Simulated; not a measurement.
# SAg2Cu2, a composed functional: a self-consistent calculation at fixed positions

Program: an electronic-structure code (development build), plane waves with its own PAW datasets. The cell is a crystal's, with a point defect. It was generated, and needn't be a real material.

## Input

Lengths are in Å, energies in eV and positions fractional. Keys for the starting density, mixing and convergence are left out.

```yaml
crystal:
  lattice:
    - [2.065065, 3.386429, 0.003578]
    - [2.042719, -3.372806, 0.002214]
    - [-0.0114, -0.001636, -8.080437]
  atoms:
    - { symbol: S, position: [0.221542, 0.843989, 0.24432] }
    - { symbol: Ag, position: [0.027633, 0.997233, 0.994713] }
    - { symbol: Ag, position: [0.985266, 0.999803, 0.511395] }
    - { symbol: Cu, position: [0.40898, 0.527588, 0.75605], spin: 1.0 }
    - { symbol: Cu, position: [0.520146, 0.437052, 0.252882], spin: 1.0 }
kpoints:
  mp_grid: { grid: [3, 3, 1], shift: [0, 0, 0] }
magnetization:
  spin_polarized: true
scf:
  occupations: { method: fermi_dirac, width: 0.1306 }
hamiltonian:
  pseudopotentials: { kind: paw }
  xc:
    exchange: pbe
    correlation: pbe
    exx: { coeff: 0.272, omega: 0.299 }
basis:
  ecutwfc: 420
```

## Result

The hybrid ran on the mesh above. Its free energy and density were then corrected to a 5×5×3 mesh, by adding the change that a PBE run showed between the two meshes.

- Free energy: -29337.2077 eV per cell, -5867.4415 eV per atom (its zero depends on the PAW datasets)
- Valence electrons: 82
- k-points at the start of the run: 5
- Spin: collinear, with every site's spin moment under 0.01 μB

Electrons near each atom are the smooth valence density's integral over a sphere (radii in Å: S 1.32, Ag 1.40, Cu 1.40). The spheres may overlap, only waves up to 11 Å⁻¹ are summed, and the values aren't ionic charges.

| Atom | Electrons |
|---|---|
| S 1 | 5.58 |
| Ag 2 | 18.00 |
| Ag 3 | 17.91 |
| Cu 4 | 18.04 |
| Cu 5 | 18.69 |

Long-wave Fourier components of the smooth valence density, as its integral over the cell times exp(-iG·r), in electrons:

| h k l | d, Å | Re | Im |
|---|---|---|---|
| 0 0 1 | 8.080 | 0.59 | -3.47 |
| 0 0 2 | 4.040 | -6.59 | 0.40 |
| 1 0 0 | 3.521 | -0.16 | -10.9 |
| 0 1 0 | 3.500 | 0.15 | -0.40 |
| 1 -1 0 | 3.380 | 49.4 | -0.82 |
| 1 0 -1 | 3.231 | -7.45 | -7.16 |
| 1 0 1 | 3.224 | 6.81 | -0.79 |
| 0 1 -1 | 3.214 | 5.71 | 1.65 |
| 0 1 1 | 3.209 | -6.20 | -0.65 |
| 1 -1 -1 | 3.118 | 19.4 | -4.63 |
| 1 -1 1 | 3.117 | -19.5 | -1.78 |
| 0 0 3 | 2.693 | -0.85 | 5.74 |
| 1 0 -2 | 2.658 | 46.8 | 9.05 |
| 1 0 2 | 2.651 | 48.1 | 4.45 |

This state isn't known to be the ground state.
